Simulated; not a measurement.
# Ba2Cr2P2F2, PBE with spin-orbit coupling: a self-consistent calculation at fixed positions

Program: an electronic-structure code (development build), plane waves with its own PAW datasets. The cell is a known structure type with other elements put in, at an estimated volume. It was generated, and needn't be a real material.

## Input

Lengths are in Å, energies in eV and positions fractional. Keys for the starting density, mixing and convergence are left out.

```yaml
crystal:
  lattice:
    - [4.163418, 0.0, 0.0]
    - [0.0, 4.163418, 0.0]
    - [0.0, 0.0, 9.473536]
  atoms:
    - { symbol: Ba, position: [0.25, 0.25, 0.33177] }
    - { symbol: Ba, position: [0.75, 0.75, 0.66823] }
    - { symbol: Cr, position: [0.25, 0.75, 0.0], spin: 3, spin_axis: [0.0, 0.0, 1.0] }
    - { symbol: Cr, position: [0.75, 0.25, 0.0], spin: 3, spin_axis: [0.0, 0.0, 1.0] }
    - { symbol: P, position: [0.75, 0.75, 0.1491] }
    - { symbol: P, position: [0.25, 0.25, 0.8509] }
    - { symbol: F, position: [0.25, 0.75, 0.5] }
    - { symbol: F, position: [0.75, 0.25, 0.5] }
kpoints:
  mp_grid: { grid: [4, 4, 2], shift: [0.5, 0.5, 0.5] }
magnetization:
  noncollinear: true
  spin_orbit: true
scf:
  occupations: { method: fermi_dirac, width: 0.0214 }
hamiltonian:
  pseudopotentials: { kind: paw_fr }
  xc: pbe
basis:
  ecutwfc: 420
```

## Result

- Free energy: -21801.4080 eV per cell, -2725.1760 eV per atom (its zero depends on the PAW datasets)
- Energy extrapolated to zero smearing: -21801.4063 eV per cell
- Valence electrons: 72
- k-points at the start of the run: 32 (the crystal's symmetry wasn't imposed)
- Spin: spinor wavefunctions
- Total spin moment of the cell: about (0.0, 0.0, 2.7) μB

Electrons near each atom are the smooth valence density's integral over a sphere (radii in Å: Ba 1.40, Cr 1.40, P 1.39, F 0.96). The spheres may overlap, only waves up to 11 Å⁻¹ are summed, and the values aren't ionic charges. The spin moments are the program's own, under a smooth weight round each atom that overlaps its neighbours', so an atom can show some of a neighbour's spin and they needn't add up to the total.

| Atom | Electrons | Spin moment (x, y, z), μB |
|---|---|---|
| Ba 1 | 7.39 | 0.00, 0.00, 0.00 |
| Ba 2 | 7.39 | 0.00, 0.00, 0.00 |
| Cr 3 | 13.21 | -1.65, 1.65, 1.22 |
| Cr 4 | 13.21 | 1.65, -1.65, 1.23 |
| P 5 | 4.59 | 0.00, 0.00, -0.05 |
| P 6 | 4.59 | 0.00, 0.00, -0.05 |
| F 7 | 6.71 | 0.00, 0.00, 0.00 |
| F 8 | 6.71 | 0.00, 0.00, 0.00 |

Long-wave Fourier components of the smooth valence density, as its integral over the cell times exp(-iG·r), in electrons:

| h k l | d, Å | Re | Im |
|---|---|---|---|
| 0 0 1 | 9.473 | 9.76 | 0.00 |
| 0 0 2 | 4.737 | 27.8 | 0.00 |
| 0 1 1 | 3.812 | -4.20 | 0.00 |
| 0 1 -1 | 3.812 | 4.20 | 0.00 |
| 1 0 1 | 3.812 | -4.20 | 0.00 |
| 1 0 -1 | 3.812 | 4.20 | 0.00 |
| 0 0 3 | 3.158 | 11.6 | 0.00 |
| 0 1 2 | 3.127 | 10.1 | 0.00 |
| 0 1 -2 | 3.127 | -10.1 | 0.00 |
| 1 0 2 | 3.127 | 10.1 | 0.00 |
| 1 0 -2 | 3.127 | -10.1 | 0.00 |
| 1 1 0 | 2.944 | 19.3 | 0.00 |
| 1 -1 0 | 2.944 | -19.3 | 0.00 |
| 1 1 1 | 2.811 | 8.38 | 0.00 |

This state isn't known to be the ground state.
